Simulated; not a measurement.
# Se4Cs2Pd3, PBE: a self-consistent calculation at fixed positions

Program: an electronic-structure code (development build), plane waves with its own PAW datasets. The cell is a known structure type with other elements put in, then strained and with its atoms displaced. It was generated, and needn't be a real material.

## Input

Lengths are in Å, energies in eV and positions fractional. Keys for the starting density, mixing and convergence are left out.

```yaml
crystal:
  lattice:
    - [3.261588, -0.030305, 5.43375]
    - [3.396826, -7.444597, -0.039121]
    - [3.338873, -0.056163, -5.477884]
  atoms:
    - { symbol: Se, position: [0.5785, 0.217371, 0.197823] }
    - { symbol: Se, position: [0.259251, 0.199862, 0.505414] }
    - { symbol: Se, position: [0.460975, 0.809671, 0.796787] }
    - { symbol: Se, position: [0.772888, 0.763899, 0.426546] }
    - { symbol: Cs, position: [0.158662, 0.670031, 0.128599] }
    - { symbol: Cs, position: [0.836091, 0.359151, 0.865491] }
    - { symbol: Pd, position: [0.522354, 0.9396, 0.530613], spin: 1.0 }
    - { symbol: Pd, position: [0.003829, 0.009413, 0.524673], spin: 1.0 }
    - { symbol: Pd, position: [0.493207, 0.001881, 0.952355], spin: 1.0 }
kpoints:
  mp_grid: { grid: [4, 3, 4], shift: [0.5, 0.5, 0.5] }
magnetization:
  spin_polarized: true
scf:
  occupations: { method: fermi_dirac, width: 0.0116 }
hamiltonian:
  pseudopotentials: { kind: paw }
  xc: pbe
basis:
  ecutwfc: 420
```

## Result

- Free energy: -54139.3807 eV per cell, -6015.4867 eV per atom (its zero depends on the PAW datasets)
- Energy extrapolated to zero smearing: -54139.3807 eV per cell
- Valence electrons: 136
- k-points at the start of the run: 24
- Spin: collinear, with every site's spin moment under 0.01 μB

Electrons near each atom are the smooth valence density's integral over a sphere (radii in Å: Se 1.40, Cs 1.40, Pd 1.40). The spheres may overlap, only waves up to 11 Å⁻¹ are summed, and the values aren't ionic charges.

| Atom | Electrons |
|---|---|
| Se 1 | 15.05 |
| Se 2 | 15.20 |
| Se 3 | 16.20 |
| Se 4 | 15.06 |
| Cs 5 | 6.70 |
| Cs 6 | 6.69 |
| Pd 7 | 17.89 |
| Pd 8 | 17.36 |
| Pd 9 | 17.76 |

Long-wave Fourier components of the smooth valence density, as its integral over the cell times exp(-iG·r), in electrons:

| h k l | d, Å | Re | Im |
|---|---|---|---|
| 0 1 0 | 7.399 | 55.0 | 5.61 |
| 1 0 -1 | 5.455 | -28.2 | 7.58 |
| 0 1 1 | 5.348 | -34.5 | 6.54 |
| 1 1 0 | 5.283 | -35.0 | -6.55 |
| 0 0 1 | 5.260 | -25.4 | 4.39 |
| 1 0 0 | 5.213 | -33.4 | 4.38 |
| 1 -1 -1 | 4.400 | -30.7 | 5.48 |
| 1 1 -1 | 4.382 | -20.2 | 10.1 |
| 0 2 1 | 3.771 | -16.2 | 14.8 |
| 1 2 0 | 3.742 | -6.73 | -16.9 |
| 0 2 0 | 3.700 | -9.05 | 6.28 |
| 0 1 -1 | 3.680 | -6.17 | -13.2 |
| 1 -1 0 | 3.669 | -11.1 | 0.79 |
| 1 1 1 | 3.299 | 39.7 | -0.03 |

This state isn't known to be the ground state.
